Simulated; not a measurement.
# SiCH6, PBEsol: a self-consistent calculation at fixed positions

Program: an electronic-structure code (development build), plane waves with its own PAW datasets. The system is an isolated atom, molecule or cluster in a periodic box.

## Input

Lengths are in Å, energies in eV and positions fractional. Keys for the starting density, mixing and convergence are left out.

```yaml
crystal:
  lattice:
    - [13.996378, 0.0, 0.0]
    - [0.0, 14.882322, 0.0]
    - [0.0, 0.0, 14.629784]
  atoms:
    - { symbol: Si, position: [0.500550812, 0.546229222, 0.490016462] }
    - { symbol: C, position: [0.472623855, 0.441867494, 0.559114112] }
    - { symbol: H, position: [0.509982079, 0.522912703, 0.396064527] }
    - { symbol: H, position: [0.586011562, 0.586541526, 0.521844135] }
    - { symbol: H, position: [0.422972111, 0.610656275, 0.501982139] }
    - { symbol: H, position: [0.533072078, 0.424266967, 0.595996213] }
    - { symbol: H, position: [0.45224864, 0.389343725, 0.514866807] }
    - { symbol: H, position: [0.413988438, 0.459129874, 0.603935473] }
kpoints:
  mp_grid: { grid: [1, 1, 1], shift: [0.0, 0.0, 0.0] }
magnetization:
  spin_polarized: true
scf:
  occupations: { method: gaussian, width: 0.0332 }
hamiltonian:
  pseudopotentials: { kind: paw }
  xc: pbesol
total_charge: 1
basis:
  ecutwfc: 420
```

## Result

- Free energy: -952.7566 eV per cell, -119.0946 eV per atom (its zero depends on the PAW datasets)
- Energy extrapolated to zero smearing: -952.7494 eV per cell
- Valence electrons: 13
- k-points at the start of the run: 1
- Spin: collinear
- Total spin moment of the cell: about -1.0 μB

Electrons near each atom are the smooth valence density's integral over a sphere (radii in Å: Si 1.40, C 1.06, H 0.66). The spheres may overlap, only waves up to 11 Å⁻¹ are summed, and the values aren't ionic charges. The spin moments are the program's own, from other spheres that don't overlap.

| Atom | Electrons | Spin moment, μB |
|---|---|---|
| Si 1 | 4.09 | -0.03 |
| C 2 | 4.49 | -0.08 |
| H 3 | 0.71 | -0.06 |
| H 4 | 0.72 | -0.04 |
| H 5 | 0.68 | -0.07 |
| H 6 | 0.90 | -0.01 |
| H 7 | 0.89 | 0.00 |
| H 8 | 0.84 | -0.01 |

Long-wave Fourier components of the smooth valence density, as its integral over the cell times exp(-iG·r), in electrons:

| h k l | d, Å | Re | Im |
|---|---|---|---|
| 0 1 0 | 14.882 | -11.6 | -0.37 |
| 0 0 1 | 14.630 | -11.9 | 1.87 |
| 1 0 0 | 13.996 | -12.2 | -1.06 |
| 0 1 1 | 10.433 | 11.5 | -1.43 |
| 0 1 -1 | 10.433 | 9.63 | 1.87 |
| 1 1 0 | 10.196 | 10.5 | 1.36 |
| 1 -1 0 | 10.196 | 11.3 | 0.47 |
| 1 0 1 | 10.113 | 11.5 | -0.76 |
| 1 0 -1 | 10.113 | 10.7 | 2.67 |
| 1 1 1 | 8.365 | -10.8 | 0.25 |
| 1 1 -1 | 8.365 | -8.25 | -2.48 |
| 1 -1 1 | 8.365 | -9.75 | 1.14 |
| 1 -1 -1 | 8.365 | -10.8 | -2.18 |
| 0 2 0 | 7.441 | 8.02 | 0.79 |

This state isn't known to be the ground state.
